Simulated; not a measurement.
# Se4Sn4, r2SCAN: a self-consistent calculation at fixed positions

Program: an electronic-structure code (development build), plane waves with its own PAW datasets. The cell matches entry 1537675 of the Crystallography Open Database, at 0.970 times its volume per atom.

## Input

Lengths are in Å, energies in eV and positions fractional. Keys for the starting density, mixing and convergence are left out.

```yaml
crystal:
  lattice:
    - [11.25432792, 0.0, 0.0]
    - [0.0, 4.14341396, 0.0]
    - [0.0, 0.0, 4.39384007]
  atoms:
    - { symbol: Se, position: [0.8555, 0.25, 0.4828] }
    - { symbol: Se, position: [0.6445, 0.75, 0.9828] }
    - { symbol: Se, position: [0.3555, 0.25, 0.0172] }
    - { symbol: Se, position: [0.1445, 0.75, 0.5172] }
    - { symbol: Sn, position: [0.1187, 0.25, 0.0988] }
    - { symbol: Sn, position: [0.3813, 0.75, 0.5988] }
    - { symbol: Sn, position: [0.6187, 0.25, 0.4012] }
    - { symbol: Sn, position: [0.8813, 0.75, 0.9012] }
kpoints:
  mp_grid: { grid: [2, 4, 4], shift: [0.5, 0.5, 0.5] }
magnetization:
  spin_polarized: false
scf:
  occupations: { method: methfessel_paxton, width: 0.2563 }
  lower_state_search: "off"
hamiltonian:
  pseudopotentials: { kind: paw }
  xc: r2scan
basis:
  ecutwfc: 500
```

## Result

- Free energy: -46070.5299 eV per cell, -5758.8162 eV per atom (its zero depends on the PAW datasets)
- Energy extrapolated to zero smearing: -46070.5299 eV per cell
- Valence electrons: 120
- k-points at the start of the run: 4
- Spin: not polarised

Electrons near each atom are the smooth valence density's integral over a sphere (radii in Å: Se 1.40, Sn 1.40). The spheres may overlap, only waves up to 11 Å⁻¹ are summed, and the values aren't ionic charges.

| Atom | Electrons |
|---|---|
| Se 1 | 15.07 |
| Se 2 | 15.07 |
| Se 3 | 15.07 |
| Se 4 | 15.07 |
| Sn 5 | 12.09 |
| Sn 6 | 12.09 |
| Sn 7 | 12.09 |
| Sn 8 | 12.09 |

Long-wave Fourier components of the smooth valence density, as its integral over the cell times exp(-iG·r), in electrons:

| h k l | d, Å | Re | Im |
|---|---|---|---|
| 2 0 0 | 5.627 | -9.94 | 0.00 |
| 1 0 1 | 4.093 | -7.24 | 0.00 |
| 1 0 -1 | 4.093 | -7.24 | 0.00 |
| 2 0 1 | 3.463 | -15.9 | 0.00 |
| 2 0 -1 | 3.463 | 15.9 | 0.00 |
| 2 1 0 | 3.337 | 10.0 | 0.00 |
| 2 -1 0 | 3.337 | -10.0 | 0.00 |
| 0 1 1 | 3.014 | -23.5 | 0.00 |
| 0 1 -1 | 3.014 | 23.5 | 0.00 |
| 1 1 1 | 2.912 | -51.1 | 0.00 |
| 1 1 -1 | 2.912 | -51.1 | 0.00 |
| 1 -1 1 | 2.912 | 51.1 | 0.00 |
| 1 -1 -1 | 2.912 | 51.1 | 0.00 |
| 3 0 1 | 2.853 | 22.9 | 0.00 |

This state isn't known to be the ground state.
